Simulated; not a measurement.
# LiAl2N6Cl, a composed functional: a self-consistent calculation at fixed positions

Program: an electronic-structure code (development build), plane waves with its own PAW datasets. The cell is a known structure type with other elements put in, at an estimated volume. It was generated, and needn't be a real material.

## Input

Lengths are in Å, energies in eV and positions fractional. Keys for the starting density, mixing and convergence are left out.

```yaml
crystal:
  lattice:
    - [5.235082, 0.0, 0.0]
    - [-2.617541, 4.533717, 0.0]
    - [0.0, 0.0, 7.346203]
  atoms:
    - { symbol: Li, position: [0.0, 0.0, 0.0] }
    - { symbol: Al, position: [0.3333, 0.6667, 0.0] }
    - { symbol: Al, position: [0.6667, 0.3333, 0.0] }
    - { symbol: "N", position: [0.0, 0.63615, 0.1334] }
    - { symbol: "N", position: [0.36385, 0.36385, 0.1334] }
    - { symbol: "N", position: [0.63615, 0.0, 0.1334] }
    - { symbol: "N", position: [0.36385, 0.0, 0.8666] }
    - { symbol: "N", position: [0.63615, 0.63615, 0.8666] }
    - { symbol: "N", position: [0.0, 0.36385, 0.8666] }
    - { symbol: Cl, position: [0.0, 0.0, 0.5] }
kpoints:
  mp_grid: { grid: [4, 4, 3], shift: [0.0, 0.0, 0.0] }
magnetization:
  spin_polarized: false
scf:
  occupations: { method: fermi_dirac }
  lower_state_search: "off"
hamiltonian:
  pseudopotentials: { kind: paw }
  xc: { exchange: r2scan, correlation: pbe }
basis:
  ecutwfc: 500
```

## Result

- Free energy: -4662.5130 eV per cell, -466.2513 eV per atom (its zero depends on the PAW datasets)
- Energy extrapolated to zero smearing: -4662.3870 eV per cell
- Valence electrons: 46
- k-points at the start of the run: 17
- Spin: not polarised

Electrons near each atom are the smooth valence density's integral over a sphere (radii in Å: Li 1.40, Al 1.40, N 1.02, Cl 1.28). The spheres may overlap, only waves up to 11 Å⁻¹ are summed, and the values aren't ionic charges.

| Atom | Electrons |
|---|---|
| Li 1 | 3.33 |
| Al 2 | 3.76 |
| Al 3 | 3.76 |
| N 4 | 4.51 |
| N 5 | 4.51 |
| N 6 | 4.51 |
| N 7 | 4.51 |
| N 8 | 4.51 |
| N 9 | 4.51 |
| Cl 10 | 5.92 |

Long-wave Fourier components of the smooth valence density, as its integral over the cell times exp(-iG·r), in electrons:

| h k l | d, Å | Re | Im |
|---|---|---|---|
| 0 0 1 | 7.346 | 19.4 | 0.00 |
| 0 1 0 | 4.534 | 3.40 | 0.00 |
| 1 0 0 | 4.534 | 3.40 | 0.00 |
| 1 -1 0 | 4.534 | 3.40 | 0.00 |
| 0 1 1 | 3.858 | -5.13 | 0.00 |
| 0 1 -1 | 3.858 | -5.13 | 0.00 |
| 1 0 1 | 3.858 | -5.13 | 0.00 |
| 1 0 -1 | 3.858 | -5.13 | 0.00 |
| 1 -1 1 | 3.858 | -5.13 | 0.00 |
| 1 -1 -1 | 3.858 | -5.13 | 0.00 |
| 0 0 2 | 3.673 | 6.17 | 0.00 |
| 0 1 2 | 2.854 | 4.83 | 0.00 |
| 0 1 -2 | 2.854 | 4.83 | 0.00 |
| 1 0 2 | 2.854 | 4.83 | 0.00 |

This state isn't known to be the ground state.
